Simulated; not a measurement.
# SrPdSn3, PBE: a self-consistent calculation at fixed positions

Program: an electronic-structure code (development build), plane waves with its own PAW datasets. The cell is strained, with displaced atoms. It was generated, and needn't be a real material.

## Input

Lengths are in Å, energies in eV and positions fractional. Keys for the starting density, mixing and convergence are left out.

```yaml
crystal:
  lattice:
    - [0.04695, 4.783191, -0.003138]
    - [4.759433, 0.04695, 0.01299]
    - [2.387964, 2.418749, -5.578963]
  atoms:
    - { symbol: Sr, position: [0.042101, 0.960368, 0.966063] }
    - { symbol: Pd, position: [0.672009, 0.612384, 0.720285] }
    - { symbol: Sn, position: [0.722327, 0.285968, 0.484624] }
    - { symbol: Sn, position: [0.24266, 0.834096, 0.513752] }
    - { symbol: Sn, position: [0.443473, 0.425949, 0.183983] }
kpoints:
  mp_grid: { grid: [4, 4, 3], shift: [0.0, 0.5, 0.5] }
magnetization:
  spin_polarized: false
scf:
  occupations: { method: fermi_dirac, width: 0.0266 }
  lower_state_search: "off"
hamiltonian:
  pseudopotentials: { kind: paw }
  xc: pbe
basis:
  ecutwfc: 420
```

## Result

- Free energy: -28591.3465 eV per cell, -5718.2693 eV per atom (its zero depends on the PAW datasets)
- Energy extrapolated to zero smearing: -28591.3449 eV per cell
- Valence electrons: 70
- k-points at the start of the run: 24
- Spin: not polarised

Electrons near each atom are the smooth valence density's integral over a sphere (radii in Å: Sr 1.40, Pd 1.40, Sn 1.40). The spheres may overlap, only waves up to 11 Å⁻¹ are summed, and the values aren't ionic charges.

| Atom | Electrons |
|---|---|
| Sr 1 | 8.05 |
| Pd 2 | 17.44 |
| Sn 3 | 12.40 |
| Sn 4 | 12.38 |
| Sn 5 | 12.43 |

Long-wave Fourier components of the smooth valence density, as its integral over the cell times exp(-iG·r), in electrons:

| h k l | d, Å | Re | Im |
|---|---|---|---|
| 0 0 1 | 5.584 | -14.0 | 6.34 |
| 1 0 1 | 4.399 | -8.99 | -1.51 |
| 1 0 0 | 4.394 | -11.8 | 7.33 |
| 0 1 0 | 4.386 | -11.3 | 5.21 |
| 0 1 1 | 4.369 | -14.2 | -1.16 |
| 1 1 1 | 3.407 | 9.79 | 2.18 |
| 1 -1 0 | 3.341 | 9.33 | -16.5 |
| 0 1 -1 | 2.940 | 12.9 | -0.29 |
| 1 0 2 | 2.939 | 12.3 | 0.24 |
| 1 0 -1 | 2.936 | 14.0 | -6.70 |
| 0 1 2 | 2.924 | 21.3 | 4.87 |
| 1 1 0 | 2.912 | 22.3 | -9.49 |
| 1 1 2 | 2.905 | 17.0 | 1.38 |
| 1 -1 1 | 2.873 | 22.4 | 9.70 |

This state isn't known to be the ground state.
